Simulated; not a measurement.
# LiRh2O6Cl, PBE: a self-consistent calculation at fixed positions

Program: an electronic-structure code (development build), plane waves with its own PAW datasets. The cell is a known structure type with other elements put in, at an estimated volume. It was generated, and needn't be a real material.

## Input

Lengths are in Å, energies in eV and positions fractional. Keys for the starting density, mixing and convergence are left out.

```yaml
crystal:
  lattice:
    - [5.087399, 0.0, 0.0]
    - [-2.543699, 4.40582, 0.0]
    - [0.0, 0.0, 7.138965]
  atoms:
    - { symbol: Li, position: [0.0, 0.0, 0.0] }
    - { symbol: Rh, position: [0.3333, 0.6667, 0.0] }
    - { symbol: Rh, position: [0.6667, 0.3333, 0.0] }
    - { symbol: O, position: [0.0, 0.63615, 0.1334] }
    - { symbol: O, position: [0.36385, 0.36385, 0.1334] }
    - { symbol: O, position: [0.63615, 0.0, 0.1334] }
    - { symbol: O, position: [0.36385, 0.0, 0.8666] }
    - { symbol: O, position: [0.63615, 0.63615, 0.8666] }
    - { symbol: O, position: [0.0, 0.36385, 0.8666] }
    - { symbol: Cl, position: [0.0, 0.0, 0.5] }
kpoints:
  mp_grid: { grid: [4, 4, 3], shift: [0.0, 0.0, 0.0] }
magnetization:
  spin_polarized: false
scf:
  occupations: { method: gaussian, width: 0.0899 }
  lower_state_search: "off"
hamiltonian:
  pseudopotentials: { kind: paw }
  xc: pbe
basis:
  ecutwfc: 420
```

## Result

- Free energy: -17484.0038 eV per cell, -1748.4004 eV per atom (its zero depends on the PAW datasets)
- Energy extrapolated to zero smearing: -17483.9922 eV per cell
- Valence electrons: 80
- k-points at the start of the run: 17
- Spin: not polarised

Electrons near each atom are the smooth valence density's integral over a sphere (radii in Å: Li 1.40, Rh 1.40, O 0.95, Cl 1.28). The spheres may overlap, only waves up to 11 Å⁻¹ are summed, and the values aren't ionic charges.

| Atom | Electrons |
|---|---|
| Li 1 | 3.43 |
| Rh 2 | 17.72 |
| Rh 3 | 17.72 |
| O 4 | 5.68 |
| O 5 | 5.68 |
| O 6 | 5.68 |
| O 7 | 5.68 |
| O 8 | 5.68 |
| O 9 | 5.68 |
| Cl 10 | 5.87 |

Long-wave Fourier components of the smooth valence density, as its integral over the cell times exp(-iG·r), in electrons:

| h k l | d, Å | Re | Im |
|---|---|---|---|
| 0 0 1 | 7.139 | 49.6 | 0.00 |
| 0 1 0 | 4.406 | -9.14 | 0.00 |
| 1 0 0 | 4.406 | -9.14 | 0.00 |
| 1 -1 0 | 4.406 | -9.15 | 0.00 |
| 0 1 1 | 3.749 | -16.5 | 0.00 |
| 0 1 -1 | 3.749 | -16.5 | 0.00 |
| 1 0 1 | 3.749 | -16.5 | 0.00 |
| 1 0 -1 | 3.749 | -16.5 | 0.00 |
| 1 -1 1 | 3.749 | -16.5 | 0.00 |
| 1 -1 -1 | 3.749 | -16.5 | 0.00 |
| 0 0 2 | 3.570 | 26.8 | 0.00 |
| 0 1 2 | 2.773 | -4.68 | 0.00 |
| 0 1 -2 | 2.773 | -4.68 | 0.00 |
| 1 0 2 | 2.773 | -4.68 | 0.00 |

This state isn't known to be the ground state.
